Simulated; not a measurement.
# Tl4S4, PBE: a self-consistent calculation at fixed positions

Program: an electronic-structure code (development build), plane waves with its own PAW datasets. The cell is a crystal's, with a point defect. It was generated, and needn't be a real material.

## Input

Lengths are in Å, energies in eV and positions fractional. Keys for the starting density, mixing and convergence are left out.

```yaml
crystal:
  lattice:
    - [6.22202, -0.059702, -0.084295]
    - [-0.371846, 6.298344, 0.30773]
    - [-1.437195, -1.581323, 6.145978]
  atoms:
    - { symbol: Tl, position: [0.181391, 0.110099, 0.302378] }
    - { symbol: Tl, position: [0.773054, 0.926956, 0.717231] }
    - { symbol: S, position: [0.643537, 0.76839, 0.165199] }
    - { symbol: Tl, position: [0.339565, 0.254161, 0.858001] }
    - { symbol: Tl, position: [0.85163, 0.281304, 0.018171] }
    - { symbol: S, position: [0.135763, 0.737333, 0.972123] }
    - { symbol: S, position: [0.286718, 0.649557, 0.456237] }
    - { symbol: S, position: [0.738182, 0.368384, 0.569768] }
kpoints:
  mp_grid: { grid: [3, 3, 3], shift: [0.5, 0.0, 0.5] }
magnetization:
  spin_polarized: false
scf:
  occupations: { method: fermi_dirac, width: 0.0496 }
  lower_state_search: "off"
hamiltonian:
  pseudopotentials: { kind: paw }
  xc: pbe
basis:
  ecutwfc: 420
```

## Result

- Free energy: -49380.5080 eV per cell, -6172.5635 eV per atom (its zero depends on the PAW datasets)
- Energy extrapolated to zero smearing: -49380.4683 eV per cell
- Valence electrons: 76
- k-points at the start of the run: 14
- Spin: not polarised

Electrons near each atom are the smooth valence density's integral over a sphere (radii in Å: Tl 1.40, S 1.32). The spheres may overlap, only waves up to 11 Å⁻¹ are summed, and the values aren't ionic charges.

| Atom | Electrons |
|---|---|
| Tl 1 | 11.19 |
| Tl 2 | 11.20 |
| S 3 | 4.87 |
| Tl 4 | 11.13 |
| Tl 5 | 11.29 |
| S 6 | 4.93 |
| S 7 | 4.86 |
| S 8 | 4.96 |

Long-wave Fourier components of the smooth valence density, as its integral over the cell times exp(-iG·r), in electrons:

| h k l | d, Å | Re | Im |
|---|---|---|---|
| 0 0 1 | 6.196 | 9.90 | 4.88 |
| 0 1 0 | 6.168 | 9.50 | -13.3 |
| 1 0 0 | 6.013 | 5.41 | 0.82 |
| 1 0 -1 | 4.978 | 14.0 | 6.54 |
| 0 1 -1 | 4.903 | -2.84 | -8.94 |
| 1 -1 0 | 4.580 | 7.47 | 3.55 |
| 1 1 0 | 4.074 | -0.43 | -2.03 |
| 1 1 -1 | 4.010 | 19.1 | 3.21 |
| 0 1 1 | 3.981 | 0.08 | -7.39 |
| 1 0 1 | 3.861 | -5.76 | -1.90 |
| 1 -1 -1 | 3.750 | -1.34 | -1.22 |
| 1 -1 1 | 3.620 | -5.51 | 0.54 |
| 0 0 2 | 3.098 | -1.47 | 4.86 |
| 1 0 -2 | 3.084 | -16.4 | 3.37 |

This state isn't known to be the ground state.
